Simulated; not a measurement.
# Ti3Se6Ni, PBE: a self-consistent calculation at fixed positions

Program: an electronic-structure code (development build), plane waves with its own PAW datasets. The cell is a known structure type with other elements put in, then strained and with its atoms displaced. It was generated, and needn't be a real material.

## Input

Lengths are in Å, energies in eV and positions fractional. Keys for the starting density, mixing and convergence are left out.

```yaml
crystal:
  lattice:
    - [6.073912, -0.117883, -0.204501]
    - [-3.139046, 5.527767, 0.085418]
    - [-3.267836, 1.863174, 5.913608]
  atoms:
    - { symbol: Ti, position: [0.343643, 0.663453, 0.020868] }
    - { symbol: Ti, position: [0.651174, 0.334476, 0.989231] }
    - { symbol: Se, position: [0.587013, 0.761425, 0.74486] }
    - { symbol: Se, position: [0.239841, 0.098474, 0.73152] }
    - { symbol: Se, position: [0.89926, 0.413705, 0.725321] }
    - { symbol: Se, position: [0.418347, 0.232092, 0.2686] }
    - { symbol: Se, position: [0.756997, 0.901434, 0.286129] }
    - { symbol: Se, position: [0.093864, 0.59137, 0.266632] }
    - { symbol: Ti, position: [0.995783, 0.001113, 0.994726] }
    - { symbol: Ni, position: [0.496285, 0.501023, 0.492695] }
kpoints:
  mp_grid: { grid: [4, 4, 3], shift: [0.5, 0.0, 0.5] }
magnetization:
  spin_polarized: false
scf:
  occupations: { method: fermi_dirac }
  lower_state_search: "off"
hamiltonian:
  pseudopotentials: { kind: paw }
  xc: pbe
basis:
  ecutwfc: 420
```

## Result

- Free energy: -46162.7252 eV per cell, -4616.2725 eV per atom (its zero depends on the PAW datasets)
- Energy extrapolated to zero smearing: -46162.6369 eV per cell
- Valence electrons: 150
- k-points at the start of the run: 24
- Spin: not polarised

Electrons near each atom are the smooth valence density's integral over a sphere (radii in Å: Ti 1.40, Se 1.40, Ni 1.38). The spheres may overlap, only waves up to 11 Å⁻¹ are summed, and the values aren't ionic charges.

| Atom | Electrons |
|---|---|
| Ti 1 | 10.92 |
| Ti 2 | 10.93 |
| Se 3 | 15.14 |
| Se 4 | 15.15 |
| Se 5 | 15.12 |
| Se 6 | 15.12 |
| Se 7 | 15.11 |
| Se 8 | 15.15 |
| Ti 9 | 11.02 |
| Ni 10 | 17.86 |

Long-wave Fourier components of the smooth valence density, as its integral over the cell times exp(-iG·r), in electrons:

| h k l | d, Å | Re | Im |
|---|---|---|---|
| 0 0 1 | 5.807 | 3.32 | -0.80 |
| 1 -1 -1 | 5.231 | -14.2 | -1.58 |
| 0 1 0 | 5.227 | -14.8 | 0.41 |
| 1 0 0 | 4.914 | -17.0 | 0.59 |
| 0 1 1 | 4.613 | 19.0 | 1.18 |
| 1 0 -1 | 4.603 | 17.1 | -2.26 |
| 1 -1 0 | 4.472 | 18.5 | -0.55 |
| 1 -1 -2 | 3.484 | 15.5 | -3.75 |
| 0 1 -1 | 3.420 | 9.52 | -0.54 |
| 1 0 1 | 3.245 | 8.47 | 0.47 |
| 1 -2 -1 | 3.177 | 4.34 | -0.42 |
| 1 1 0 | 3.071 | 2.50 | 0.49 |
| 2 -1 -1 | 3.030 | 1.83 | 0.03 |
| 1 0 -2 | 2.984 | -9.25 | 2.66 |

This state isn't known to be the ground state.
